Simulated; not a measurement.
# Co4N8, PBE: a self-consistent calculation at fixed positions

Program: an electronic-structure code (development build), plane waves with its own PAW datasets. The cell is a known structure type with other elements put in, then strained and with its atoms displaced. It was generated, and needn't be a real material.

## Input

Lengths are in Å, energies in eV and positions fractional. Keys for the starting density, mixing and convergence are left out.

```yaml
crystal:
  lattice:
    - [3.483201, 0.006404, 0.053971]
    - [0.011317, 6.232216, 0.030039]
    - [-1.67223, 0.018387, 4.444002]
  atoms:
    - { symbol: Co, position: [0.33773, 0.335664, 0.170255] }
    - { symbol: Co, position: [0.626904, 0.841126, 0.261389] }
    - { symbol: Co, position: [0.64094, 0.667337, 0.821616] }
    - { symbol: Co, position: [0.366122, 0.153243, 0.71259] }
    - { symbol: "N", position: [0.147201, 0.040904, 0.002401] }
    - { symbol: "N", position: [0.83672, 0.545563, 0.483198] }
    - { symbol: "N", position: [0.836463, 0.962476, 0.99489] }
    - { symbol: "N", position: [0.207718, 0.462846, 0.541653] }
    - { symbol: "N", position: [0.248337, 0.653705, 0.012009] }
    - { symbol: "N", position: [0.764863, 0.129864, 0.473124] }
    - { symbol: "N", position: [0.733627, 0.349864, 0.021921] }
    - { symbol: "N", position: [0.274529, 0.840406, 0.530219] }
kpoints:
  mp_grid: { grid: [6, 3, 4], shift: [0.0, 0.5, 0.0] }
magnetization:
  spin_polarized: false
scf:
  occupations: { method: fermi_dirac }
  lower_state_search: "off"
hamiltonian:
  pseudopotentials: { kind: paw }
  xc: pbe
basis:
  ecutwfc: 420
```

## Result

- Free energy: -23564.5576 eV per cell, -1963.7131 eV per atom (its zero depends on the PAW datasets)
- Energy extrapolated to zero smearing: -23564.4116 eV per cell
- Valence electrons: 108
- k-points at the start of the run: 38
- Spin: not polarised

Electrons near each atom are the smooth valence density's integral over a sphere (radii in Å: Co 1.39, N 1.02). The spheres may overlap, only waves up to 11 Å⁻¹ are summed, and the values aren't ionic charges.

| Atom | Electrons |
|---|---|
| Co 1 | 17.66 |
| Co 2 | 17.79 |
| Co 3 | 17.76 |
| Co 4 | 17.47 |
| N 5 | 5.65 |
| N 6 | 5.12 |
| N 7 | 5.70 |
| N 8 | 5.14 |
| N 9 | 4.81 |
| N 10 | 4.63 |
| N 11 | 4.84 |
| N 12 | 4.67 |

Long-wave Fourier components of the smooth valence density, as its integral over the cell times exp(-iG·r), in electrons:

| h k l | d, Å | Re | Im |
|---|---|---|---|
| 0 1 0 | 6.232 | 1.94 | 1.17 |
| 0 0 1 | 4.469 | 9.10 | -0.14 |
| 0 1 1 | 3.648 | -2.85 | 0.85 |
| 0 1 -1 | 3.615 | -3.77 | 0.52 |
| 1 0 0 | 3.279 | -27.0 | -1.57 |
| 1 0 -1 | 3.211 | -5.51 | 1.86 |
| 0 2 0 | 3.116 | -14.4 | -0.78 |
| 1 1 0 | 2.910 | -25.7 | -0.75 |
| 1 -1 0 | 2.894 | 23.7 | 3.04 |
| 1 -1 -1 | 2.855 | -5.08 | 1.01 |
| 1 1 -1 | 2.854 | -10.1 | -0.48 |
| 0 2 1 | 2.568 | 33.0 | 3.60 |
| 0 2 -1 | 2.545 | -41.2 | 1.96 |
| 1 0 1 | 2.299 | -0.86 | 0.09 |

This state isn't known to be the ground state.
